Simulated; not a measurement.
# Tb3In3Rh3, PBE: a self-consistent calculation at fixed positions

Program: an electronic-structure code (development build), plane waves with its own PAW datasets. The cell is strained, with displaced atoms. It was generated, and needn't be a real material.

## Input

Lengths are in Å, energies in eV and positions fractional. Keys for the starting density, mixing and convergence are left out.

```yaml
crystal:
  lattice:
    - [3.693682, 6.410809, 0.00753]
    - [-3.675936, 6.400563, -0.037731]
    - [0.023623, -0.009101, 3.802238]
  atoms:
    - { symbol: Tb, position: [0.602636, 0.389614, 0.500266], spin: 6.0 }
    - { symbol: Tb, position: [0.397989, 0.999605, 0.513676], spin: -6.0 }
    - { symbol: Tb, position: [0.016347, 0.572307, 0.456704], spin: 6.0 }
    - { symbol: In, position: [0.26128, 0.730928, 0.014392] }
    - { symbol: In, position: [0.730331, 0.023878, 0.008596] }
    - { symbol: In, position: [0.004173, 0.282682, 0.005011] }
    - { symbol: Rh, position: [0.021345, 0.006415, 0.497382], spin: -1.0 }
    - { symbol: Rh, position: [0.328066, 0.325427, 0.933273], spin: 1.0 }
    - { symbol: Rh, position: [0.642189, 0.674437, 0.00352], spin: -1.0 }
kpoints:
  mp_grid: { grid: [3, 3, 5], shift: [0.0, 0.0, 0.0] }
magnetization:
  spin_polarized: true
scf:
  occupations: { method: fermi_dirac }
hamiltonian:
  pseudopotentials: { kind: paw }
  xc: pbe
basis:
  ecutwfc: 420
```

## Result

- Free energy: -65838.6249 eV per cell, -7315.4028 eV per atom (its zero depends on the PAW datasets)
- Energy extrapolated to zero smearing: -65838.3036 eV per cell
- Valence electrons: 147
- k-points at the start of the run: 23
- Spin: collinear
- Total spin moment of the cell: about 5.9 μB

Electrons near each atom are the smooth valence density's integral over a sphere (radii in Å: Tb 1.40, In 1.40, Rh 1.40). The spheres may overlap, only waves up to 11 Å⁻¹ are summed, and the values aren't ionic charges. The spin moments are the program's own, from other spheres that don't overlap.

| Atom | Electrons | Spin moment, μB |
|---|---|---|
| Tb 1 | 16.88 | 5.88 |
| Tb 2 | 16.93 | -5.90 |
| Tb 3 | 16.89 | 5.88 |
| In 4 | 11.75 | 0.00 |
| In 5 | 11.66 | 0.00 |
| In 6 | 11.83 | 0.00 |
| Rh 7 | 16.40 | -0.01 |
| Rh 8 | 16.51 | 0.00 |
| Rh 9 | 16.34 | -0.01 |

Long-wave Fourier components of the smooth valence density, as the integral over the cell of the density times exp(-iG·r), in electrons:

| h k l | d, Å | Re | Im |
|---|---|---|---|
| 1 1 0 | 6.406 | -1.68 | -3.61 |
| 1 0 0 | 6.396 | -2.58 | -5.64 |
| 0 1 0 | 6.380 | -2.28 | -5.45 |
| 0 0 1 | 3.802 | -1.28 | 0.65 |
| 2 1 0 | 3.699 | 7.26 | 10.9 |
| 1 2 0 | 3.690 | 15.7 | -7.27 |
| 1 -1 0 | 3.685 | 4.29 | -5.28 |
| 0 1 -1 | 3.285 | -14.7 | 1.37 |
| 1 0 1 | 3.280 | -4.93 | -4.41 |
| 1 1 -1 | 3.276 | -6.53 | 2.72 |
| 1 1 1 | 3.263 | -9.60 | -0.24 |
| 1 0 -1 | 3.256 | -13.5 | 8.69 |
| 0 1 1 | 3.247 | -2.12 | 4.32 |
| 2 2 0 | 3.203 | 12.7 | 0.65 |

This state isn't known to be the ground state. An open f shell has many self-consistent states, and a run often ends in a higher one.
